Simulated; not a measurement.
# CsCdBr3, r2SCAN: a self-consistent calculation at fixed positions

Program: an electronic-structure code (development build), plane waves with its own PAW datasets. The cell is strained, with displaced atoms. It was generated, and needn't be a real material.

## Input

Lengths are in Å, energies in eV and positions fractional. Keys for the starting density, mixing and convergence are left out.

```yaml
crystal:
  lattice:
    - [5.321846, 0.000557, -0.000532]
    - [0.000557, 5.321819, 0.000561]
    - [-0.000532, 0.000561, 5.321306]
  atoms:
    - { symbol: Cs, position: [0.989096, 0.9819, 0.990562] }
    - { symbol: Cd, position: [0.517446, 0.486993, 0.495271] }
    - { symbol: Br, position: [0.007929, 0.502271, 0.497708] }
    - { symbol: Br, position: [0.504547, 0.001226, 0.488268] }
    - { symbol: Br, position: [0.491736, 0.517287, 0.007472] }
kpoints:
  mp_grid: { grid: [4, 4, 4], shift: [0.5, 0.5, 0.5] }
magnetization:
  spin_polarized: false
scf:
  occupations: { method: cold, width: 0.0832 }
  lower_state_search: "off"
hamiltonian:
  pseudopotentials: { kind: paw }
  xc: r2scan
basis:
  ecutwfc: 500
```

## Result

- Free energy: -22339.7580 eV per cell, -4467.9516 eV per atom (its zero depends on the PAW datasets)
- Energy extrapolated to zero smearing: -22339.7580 eV per cell
- Valence electrons: 50
- k-points at the start of the run: 32
- Spin: not polarised

Electrons near each atom are the smooth valence density's integral over a sphere (radii in Å: Cs 1.40, Cd 1.40, Br 1.40). The spheres may overlap, only waves up to 11 Å⁻¹ are summed, and the values aren't ionic charges.

| Atom | Electrons |
|---|---|
| Cs 1 | 6.69 |
| Cd 2 | 18.70 |
| Br 3 | 6.19 |
| Br 4 | 6.19 |
| Br 5 | 6.19 |

Long-wave Fourier components of the smooth valence density, as the integral over the cell of the density times exp(-iG·r), in electrons:

| h k l | d, Å | Re | Im |
|---|---|---|---|
| 1 0 0 | 5.322 | -16.4 | 1.91 |
| 0 1 0 | 5.322 | -16.4 | -0.10 |
| 0 0 1 | 5.321 | -16.4 | -0.88 |
| 1 1 0 | 3.764 | 15.3 | 0.54 |
| 0 1 1 | 3.763 | 15.3 | 2.81 |
| 1 0 -1 | 3.763 | 15.3 | -2.63 |
| 1 -1 0 | 3.763 | 15.1 | -2.23 |
| 1 0 1 | 3.763 | 15.3 | -0.36 |
| 0 1 -1 | 3.763 | 15.4 | 1.50 |
| 1 1 1 | 3.073 | -1.55 | 0.36 |
| 1 -1 -1 | 3.073 | -1.21 | 2.87 |
| 1 1 -1 | 3.073 | -1.47 | 0.57 |
| 1 -1 1 | 3.072 | -1.29 | 2.68 |
| 2 0 0 | 2.661 | 20.9 | -2.51 |

This state isn't known to be the ground state.
